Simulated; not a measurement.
# SeCs2Cl6, PBE: a self-consistent calculation at fixed positions

Program: an electronic-structure code (development build), plane waves with its own PAW datasets. The cell is a known structure type with other elements put in, at an estimated volume. It was generated, and needn't be a real material.

## Input

Lengths are in Å, energies in eV and positions fractional. Keys for the starting density, mixing and convergence are left out.

```yaml
crystal:
  lattice:
    - [0.0, 5.007613, 5.007613]
    - [5.007613, 0.0, 5.007613]
    - [5.007613, 5.007613, 0.0]
  atoms:
    - { symbol: Se, position: [0.0, 0.0, 0.0], spin: 0.1111 }
    - { symbol: Cs, position: [0.25, 0.25, 0.25], spin: 0.1111 }
    - { symbol: Cs, position: [0.75, 0.75, 0.75], spin: 0.1111 }
    - { symbol: Cl, position: [0.76, 0.24, 0.24], spin: 0.1111 }
    - { symbol: Cl, position: [0.24, 0.76, 0.24], spin: 0.1111 }
    - { symbol: Cl, position: [0.24, 0.76, 0.76], spin: 0.1111 }
    - { symbol: Cl, position: [0.76, 0.24, 0.76], spin: 0.1111 }
    - { symbol: Cl, position: [0.24, 0.24, 0.76], spin: 0.1111 }
    - { symbol: Cl, position: [0.76, 0.76, 0.24], spin: 0.1111 }
kpoints:
  mp_grid: { grid: [3, 3, 3], shift: [0.0, 0.0, 0.0] }
magnetization:
  spin_polarized: true
scf:
  occupations: { method: fermi_dirac, width: 0.0465 }
hamiltonian:
  pseudopotentials: { kind: paw }
  xc: pbe
basis:
  ecutwfc: 420
total_charge: -1.0
```

## Result

- Free energy: -23291.4186 eV per cell, -2587.9354 eV per atom (its zero depends on the PAW datasets)
- Energy extrapolated to zero smearing: -23291.4011 eV per cell
- Valence electrons: 77
- k-points at the start of the run: 4
- Spin: collinear, with every site's spin moment under 0.01 μB

Electrons near each atom are the smooth valence density's integral over a sphere (radii in Å: Se 1.40, Cs 1.40, Cl 1.28). The spheres may overlap, only waves up to 11 Å⁻¹ are summed, and the values aren't ionic charges.

| Atom | Electrons |
|---|---|
| Se 1 | 15.06 |
| Cs 2 | 6.73 |
| Cs 3 | 6.73 |
| Cl 4 | 6.25 |
| Cl 5 | 6.25 |
| Cl 6 | 6.25 |
| Cl 7 | 6.25 |
| Cl 8 | 6.25 |
| Cl 9 | 6.25 |

Long-wave Fourier components of the smooth valence density, as its integral over the cell times exp(-iG·r), in electrons:

| h k l | d, Å | Re | Im |
|---|---|---|---|
| 0 0 1 | 5.782 | 16.2 | 0.00 |
| 0 1 0 | 5.782 | 16.2 | 0.00 |
| 1 0 0 | 5.782 | 16.2 | 0.00 |
| 1 1 1 | 5.782 | 16.2 | 0.00 |
| 0 1 1 | 5.008 | 13.0 | 0.00 |
| 1 0 1 | 5.008 | 13.0 | 0.00 |
| 1 1 0 | 5.008 | 13.0 | 0.00 |
| 0 1 -1 | 3.541 | 11.2 | 0.00 |
| 1 0 -1 | 3.541 | 11.2 | 0.00 |
| 1 1 2 | 3.541 | 11.2 | 0.00 |
| 1 2 1 | 3.541 | 11.2 | 0.00 |
| 1 -1 0 | 3.541 | 11.2 | 0.00 |
| 2 1 1 | 3.541 | 11.2 | 0.00 |
| 0 1 2 | 3.020 | 10.3 | 0.00 |

This state isn't known to be the ground state.
